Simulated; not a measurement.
# As2Na6, r2SCAN: a self-consistent calculation at fixed positions

Program: an electronic-structure code (development build), plane waves with its own PAW datasets. The cell matches entry 1010293 of the Crystallography Open Database, at 1.024 times its volume per atom.

## Input

Lengths are in Å, energies in eV and positions fractional. Keys for the starting density, mixing and convergence are left out.

```yaml
crystal:
  lattice:
    - [5.127901, 0.0, 0.0]
    - [-2.563951, 4.440895, 0.0]
    - [0.0, 0.0, 9.052438]
  atoms:
    - { symbol: As, position: [0.3333, 0.6667, 0.25] }
    - { symbol: As, position: [0.6666, 0.3333, 0.75] }
    - { symbol: Na, position: [0.0, 0.0, 0.25] }
    - { symbol: Na, position: [0.0, 0.0, 0.75] }
    - { symbol: Na, position: [0.3333, 0.6667, 0.583] }
    - { symbol: Na, position: [0.6666, 0.3333, 0.083] }
    - { symbol: Na, position: [0.3333, 0.6667, 0.917] }
    - { symbol: Na, position: [0.6667, 0.3334, 0.417] }
kpoints:
  mp_grid: { grid: [4, 4, 2], shift: [0.0, 0.0, 0.5] }
magnetization:
  spin_polarized: false
scf:
  occupations: { method: gaussian, width: 0.2452 }
  lower_state_search: "off"
hamiltonian:
  pseudopotentials: { kind: paw }
  xc: r2scan
basis:
  ecutwfc: 500
```

## Result

- Free energy: -18665.2021 eV per cell, -2333.1503 eV per atom (its zero depends on the PAW datasets)
- Energy extrapolated to zero smearing: -18665.2021 eV per cell
- Valence electrons: 84
- k-points at the start of the run: 16
- Spin: not polarised

Electrons near each atom are the smooth valence density's integral over a sphere (radii in Å: As 1.40, Na 1.40). The spheres may overlap, only waves up to 11 Å⁻¹ are summed, and the values aren't ionic charges.

| Atom | Electrons |
|---|---|
| As 1 | 13.98 |
| As 2 | 13.98 |
| Na 3 | 8.30 |
| Na 4 | 8.30 |
| Na 5 | 8.24 |
| Na 6 | 8.24 |
| Na 7 | 8.24 |
| Na 8 | 8.24 |

Long-wave Fourier components of the smooth valence density, as its integral over the cell times exp(-iG·r), in electrons:

| h k l | d, Å | Re | Im |
|---|---|---|---|
| 0 0 2 | 4.526 | -25.3 | 0.00 |
| 0 1 0 | 4.441 | -12.6 | 0.00 |
| 1 -1 0 | 4.441 | -12.6 | -0.01 |
| 1 0 0 | 4.441 | -12.6 | -0.01 |
| 0 1 1 | 3.987 | 8.08 | 0.00 |
| 0 1 -1 | 3.987 | -8.07 | 0.00 |
| 1 -1 1 | 3.987 | 8.07 | 0.00 |
| 1 -1 -1 | 3.987 | -8.07 | 0.00 |
| 1 0 1 | 3.987 | -8.08 | -0.01 |
| 1 0 -1 | 3.987 | 8.07 | 0.00 |
| 0 1 2 | 3.170 | -10.1 | 0.00 |
| 0 1 -2 | 3.170 | -10.1 | 0.00 |
| 1 -1 2 | 3.170 | -10.1 | 0.00 |
| 1 -1 -2 | 3.170 | -10.1 | 0.00 |

This state isn't known to be the ground state.
